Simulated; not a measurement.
# Mn16Bi15, r2SCAN: a self-consistent calculation at fixed positions

Program: an electronic-structure code (development build), plane waves with its own PAW datasets. The cell is a crystal's, with a point defect. It was generated, and needn't be a real material.

## Input

Lengths are in Å, energies in eV and positions fractional. Keys for the starting density, mixing and convergence are left out.

```yaml
crystal:
  lattice:
    - [2.247689, 3.801456, -6.210593]
    - [-4.362392, 7.62505, 0.060189]
    - [11.055592, 3.948361, 6.235745]
  atoms:
    - { symbol: Mn, position: [0.995002, 0.010202, 0.005449] }
    - { symbol: Mn, position: [0.036343, 0.486714, 0.995325] }
    - { symbol: Mn, position: [0.269787, 0.255682, 0.257246] }
    - { symbol: Mn, position: [0.21921, 0.780052, 0.276964] }
    - { symbol: Mn, position: [0.476955, 0.989581, 0.505923] }
    - { symbol: Mn, position: [0.520507, 0.492701, 0.488353] }
    - { symbol: Mn, position: [0.735657, 0.257239, 0.750455] }
    - { symbol: Mn, position: [0.751683, 0.744928, 0.736499] }
    - { symbol: Mn, position: [0.108338, 0.158903, 0.627904] }
    - { symbol: Mn, position: [0.11112, 0.648253, 0.619661] }
    - { symbol: Mn, position: [0.352226, 0.379387, 0.880349] }
    - { symbol: Mn, position: [0.328359, 0.889195, 0.877071] }
    - { symbol: Mn, position: [0.637193, 0.116616, 0.123943] }
    - { symbol: Mn, position: [0.606535, 0.640907, 0.122109] }
    - { symbol: Mn, position: [0.853945, 0.380632, 0.370848] }
    - { symbol: Mn, position: [0.87801, 0.887183, 0.366046] }
    - { symbol: Bi, position: [0.137261, 0.089439, 0.385268] }
    - { symbol: Bi, position: [0.143511, 0.569355, 0.387399] }
    - { symbol: Bi, position: [0.392488, 0.313728, 0.624214] }
    - { symbol: Bi, position: [0.38296, 0.80516, 0.641762] }
    - { symbol: Bi, position: [0.622908, 0.077631, 0.909514] }
    - { symbol: Bi, position: [0.608959, 0.566518, 0.87521] }
    - { symbol: Bi, position: [0.898334, 0.297162, 0.139767] }
    - { symbol: Bi, position: [0.884876, 0.805266, 0.157062] }
    - { symbol: Bi, position: [0.07784, 0.193786, 0.850437] }
    - { symbol: Bi, position: [0.112304, 0.679097, 0.839647] }
    - { symbol: Bi, position: [0.336833, 0.442857, 0.116128] }
    - { symbol: Bi, position: [0.347539, 0.933531, 0.09446] }
    - { symbol: Bi, position: [0.621923, 0.189676, 0.368789] }
    - { symbol: Bi, position: [0.599675, 0.672731, 0.344016] }
    - { symbol: Bi, position: [0.8864, 0.915034, 0.618655] }
kpoints:
  mp_grid: { grid: [3, 2, 2], shift: [0.0, 0.0, 0.0] }
magnetization:
  spin_polarized: false
scf:
  occupations: { method: fermi_dirac }
  lower_state_search: "off"
hamiltonian:
  pseudopotentials: { kind: paw }
  xc: r2scan
basis:
  ecutwfc: 500
```

## Result

- Free energy: -248579.6246 eV per cell, -8018.6976 eV per atom (its zero depends on the PAW datasets)
- Energy extrapolated to zero smearing: -248578.2686 eV per cell
- Valence electrons: 465
- k-points at the start of the run: 8
- Spin: not polarised

Electrons near each atom are the smooth valence density's integral over a sphere (radii in Å: Mn 1.40, Bi 1.40). The spheres may overlap, only waves up to 11 Å⁻¹ are summed, and the values aren't ionic charges.

| Atom | Electrons |
|---|---|
| Mn 1 | 14.06 |
| Mn 2 | 14.04 |
| Mn 3 | 14.08 |
| Mn 4 | 14.14 |
| Mn 5 | 13.97 |
| Mn 6 | 14.06 |
| Mn 7 | 13.95 |
| Mn 8 | 13.98 |
| Mn 9 | 13.91 |
| Mn 10 | 14.23 |
| Mn 11 | 14.07 |
| Mn 12 | 14.09 |
| Mn 13 | 14.05 |
| Mn 14 | 13.99 |
| Mn 15 | 14.09 |
| Mn 16 | 14.10 |
| Bi 17 | 12.86 |
| Bi 18 | 12.82 |
| Bi 19 | 12.81 |
| Bi 20 | 12.83 |
| Bi 21 | 12.78 |
| Bi 22 | 12.79 |
| Bi 23 | 12.80 |
| Bi 24 | 12.82 |
| Bi 25 | 12.83 |
| Bi 26 | 12.81 |
| Bi 27 | 12.80 |
| Bi 28 | 12.80 |
| Bi 29 | 12.85 |
| Bi 30 | 12.83 |
| Bi 31 | 12.89 |

Long-wave Fourier components of the smooth valence density, as its integral over the cell times exp(-iG·r), in electrons:

| h k l | d, Å | Re | Im |
|---|---|---|---|
| 0 0 1 | 13.117 | 6.06 | -11.0 |
| 0 1 0 | 8.320 | 10.5 | 2.07 |
| 0 1 -1 | 7.604 | 1.30 | -11.2 |
| 1 0 0 | 7.302 | -0.68 | -18.5 |
| 0 1 1 | 6.563 | -7.50 | -5.06 |
| 0 0 2 | 6.559 | -8.00 | 15.5 |
| 1 0 1 | 6.540 | 15.4 | 0.81 |
| 1 1 0 | 6.484 | 14.6 | 12.3 |
| 1 0 -1 | 6.231 | -4.77 | 3.94 |
| 1 1 -1 | 5.995 | -0.64 | -8.49 |
| 1 1 1 | 5.646 | -7.63 | -4.22 |
| 0 1 -2 | 5.611 | -4.73 | 6.31 |
| 1 0 2 | 5.023 | -12.1 | -6.23 |
| 1 -1 0 | 4.844 | 11.7 | 4.77 |

This state isn't known to be the ground state.
